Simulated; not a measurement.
# Fe4As7S16, r2SCAN: a self-consistent calculation at fixed positions

Program: an electronic-structure code (development build), plane waves with its own PAW datasets. The cell is a crystal's, with a point defect. It was generated, and needn't be a real material.

## Input

Lengths are in Å, energies in eV and positions fractional. Keys for the starting density, mixing and convergence are left out.

```yaml
crystal:
  lattice:
    - [-9.979102, 5.000534, 5.108237]
    - [4.952464, -0.003672, 5.037734]
    - [5.046287, 5.211502, -0.097496]
  atoms:
    - { symbol: Fe, position: [0.998499, 0.950797, 0.028773] }
    - { symbol: Fe, position: [0.506397, 0.521821, 0.486315] }
    - { symbol: Fe, position: [0.129377, 0.351125, 0.405509] }
    - { symbol: Fe, position: [0.617035, 0.87604, 0.859738] }
    - { symbol: As, position: [0.816511, 0.503855, 0.439327] }
    - { symbol: As, position: [0.075958, 0.731652, 0.691938] }
    - { symbol: As, position: [0.567908, 0.200494, 0.18454] }
    - { symbol: As, position: [0.309079, 0.935806, 0.475702] }
    - { symbol: As, position: [0.820565, 0.460167, 0.941739] }
    - { symbol: As, position: [0.314472, 0.433977, 0.916906] }
    - { symbol: As, position: [0.812083, 0.893415, 0.457561] }
    - { symbol: S, position: [0.183918, 0.562481, 0.562968] }
    - { symbol: S, position: [0.694625, 0.082257, 0.081451] }
    - { symbol: S, position: [0.224417, 0.088819, 0.077015] }
    - { symbol: S, position: [0.704639, 0.564089, 0.562218] }
    - { symbol: S, position: [0.196394, 0.583517, 0.054984] }
    - { symbol: S, position: [0.690852, 0.093862, 0.548301] }
    - { symbol: S, position: [0.4146, 0.803806, 0.325893] }
    - { symbol: S, position: [0.933147, 0.314419, 0.819946] }
    - { symbol: S, position: [0.431019, 0.828186, 0.81605] }
    - { symbol: S, position: [0.922298, 0.287753, 0.295482] }
    - { symbol: S, position: [0.429365, 0.289654, 0.327065] }
    - { symbol: S, position: [0.918881, 0.782883, 0.804523] }
    - { symbol: S, position: [0.204995, 0.066347, 0.600352] }
    - { symbol: S, position: [0.695079, 0.569258, 0.093683] }
    - { symbol: S, position: [0.433091, 0.279967, 0.806532] }
    - { symbol: S, position: [0.948739, 0.800573, 0.34484] }
kpoints:
  mp_grid: { grid: [2, 3, 3], shift: [0.5, 0.5, 0.5] }
magnetization:
  spin_polarized: false
scf:
  occupations: { method: fermi_dirac }
  lower_state_search: "off"
hamiltonian:
  pseudopotentials: { kind: paw }
  xc: r2scan
basis:
  ecutwfc: 500
```

## Result

- Free energy: -66479.4063 eV per cell, -2462.2002 eV per atom (its zero depends on the PAW datasets)
- Energy extrapolated to zero smearing: -66479.0437 eV per cell
- Valence electrons: 265
- k-points at the start of the run: 9
- Spin: not polarised

Electrons near each atom are the smooth valence density's integral over a sphere (radii in Å: Fe 1.40, As 1.40, S 1.32). The spheres may overlap, only waves up to 11 Å⁻¹ are summed, and the values aren't ionic charges.

| Atom | Electrons |
|---|---|
| Fe 1 | 15.42 |
| Fe 2 | 15.67 |
| Fe 3 | 15.78 |
| Fe 4 | 15.65 |
| As 5 | 14.48 |
| As 6 | 14.00 |
| As 7 | 13.87 |
| As 8 | 14.14 |
| As 9 | 14.26 |
| As 10 | 13.98 |
| As 11 | 14.23 |
| S 12 | 5.41 |
| S 13 | 5.33 |
| S 14 | 5.30 |
| S 15 | 5.79 |
| S 16 | 5.17 |
| S 17 | 5.28 |
| S 18 | 5.25 |
| S 19 | 5.24 |
| S 20 | 5.35 |
| S 21 | 5.31 |
| S 22 | 5.34 |
| S 23 | 5.64 |
| S 24 | 5.50 |
| S 25 | 5.38 |
| S 26 | 5.18 |
| S 27 | 5.61 |

Long-wave Fourier components of the smooth valence density, as its integral over the cell times exp(-iG·r), in electrons:

| h k l | d, Å | Re | Im |
|---|---|---|---|
| 1 0 0 | 11.626 | 4.77 | 11.4 |
| 0 0 1 | 6.276 | -18.3 | 0.06 |
| 0 1 0 | 6.120 | -11.4 | 8.55 |
| 1 -1 -1 | 6.043 | 3.96 | 8.54 |
| 1 0 -1 | 5.977 | -6.44 | 3.34 |
| 1 -1 0 | 5.830 | 7.44 | -15.2 |
| 0 1 1 | 5.826 | -19.1 | -16.7 |
| 2 0 0 | 5.813 | -6.14 | 4.49 |
| 1 0 1 | 5.158 | 5.98 | 11.5 |
| 1 1 0 | 5.078 | -8.17 | 12.1 |
| 2 -1 -1 | 4.993 | -8.31 | -14.3 |
| 2 0 -1 | 4.693 | 9.03 | -2.35 |
| 1 1 1 | 4.646 | 0.89 | 11.8 |
| 2 -1 0 | 4.615 | 13.9 | -15.3 |

This state isn't known to be the ground state.
